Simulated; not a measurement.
# Ba2V2F8, PBE +U: a self-consistent calculation at fixed positions

Program: an electronic-structure code (development build), plane waves with its own PAW datasets. The cell is a known structure type with other elements put in, at an estimated volume. It was generated, and needn't be a real material.

## Input

Lengths are in Å, energies in eV and positions fractional. Keys for the starting density, mixing and convergence are left out.

```yaml
crystal:
  lattice:
    - [4.119056, 0.0, 0.0]
    - [2.059528, -7.241823, 0.0]
    - [0.0, 0.0, -5.810534]
  atoms:
    - { symbol: Ba, position: [0.85167, 0.29666, 0.4638] }
    - { symbol: Ba, position: [0.14833, 0.70334, 0.9638] }
    - { symbol: V, position: [0.41428, 0.17144, 0.0], spin: 2.0 }
    - { symbol: V, position: [0.58572, 0.82856, 0.5], spin: -2.0 }
    - { symbol: F, position: [0.3044, 0.3912, 0.1947] }
    - { symbol: F, position: [0.6956, 0.6088, 0.6947] }
    - { symbol: F, position: [0.3346, 0.3308, 0.7347] }
    - { symbol: F, position: [0.6654, 0.6692, 0.2347] }
    - { symbol: F, position: [0.475, 0.05, 0.3105] }
    - { symbol: F, position: [0.525, 0.95, 0.8105] }
    - { symbol: F, position: [0.9212, 0.1576, 0.0079] }
    - { symbol: F, position: [0.0788, 0.8424, 0.5079] }
kpoints:
  mp_grid: { grid: [5, 3, 3], shift: [0.5, 0.0, 0.0] }
magnetization:
  spin_polarized: true
scf:
  occupations: { method: fermi_dirac }
hamiltonian:
  pseudopotentials: { kind: paw }
  xc: pbe
  hubbard:
    sites: [{ species: V, l: d, u_eff: 6.79 }]
    projectors: all-electron-ortho-atomic
basis:
  ecutwfc: 420
```

## Result

- Free energy: -24202.0553 eV per cell, -2016.8379 eV per atom (its zero depends on the PAW datasets)
- Energy extrapolated to zero smearing: -24202.0553 eV per cell
- Valence electrons: 102
- k-points at the start of the run: 23
- Spin: collinear
- Total spin moment of the cell: about 0.0 μB

Electrons near each atom are the smooth valence density's integral over a sphere (radii in Å: Ba 1.40, V 1.40, F 0.96). The spheres may overlap, only waves up to 11 Å⁻¹ are summed, and the values aren't ionic charges. The spin moments are the program's own, from other spheres that don't overlap.

| Atom | Electrons | Spin moment, μB |
|---|---|---|
| Ba 1 | 7.36 | 0.00 |
| Ba 2 | 7.36 | 0.00 |
| V 3 | 12.83 | 2.12 |
| V 4 | 12.83 | -2.12 |
| F 5 | 6.78 | 0.01 |
| F 6 | 6.78 | -0.01 |
| F 7 | 6.78 | 0.01 |
| F 8 | 6.78 | -0.01 |
| F 9 | 6.81 | -0.01 |
| F 10 | 6.81 | 0.01 |
| F 11 | 6.76 | 0.02 |
| F 12 | 6.76 | -0.02 |

Long-wave Fourier components of the smooth valence density, as its integral over the cell times exp(-iG·r), in electrons:

| h k l | d, Å | Re | Im |
|---|---|---|---|
| 0 1 0 | 7.242 | 9.74 | 0.00 |
| 0 1 1 | 4.532 | -3.24 | -18.1 |
| 0 1 -1 | 4.532 | 3.24 | -18.1 |
| 1 0 0 | 3.962 | -22.4 | 0.00 |
| 1 1 0 | 3.962 | -22.4 | 0.00 |
| 0 2 0 | 3.621 | -17.0 | 0.00 |
| 1 0 1 | 3.273 | -0.27 | -11.9 |
| 1 0 -1 | 3.273 | 0.27 | -11.9 |
| 1 1 1 | 3.273 | 0.27 | 11.9 |
| 1 1 -1 | 3.273 | -0.27 | 11.9 |
| 1 2 0 | 3.134 | 5.66 | 0.00 |
| 1 -1 0 | 3.134 | 5.66 | 0.00 |
| 0 2 1 | 3.073 | -4.93 | -23.1 |
| 0 2 -1 | 3.073 | 4.93 | -23.1 |

This state isn't known to be the ground state.
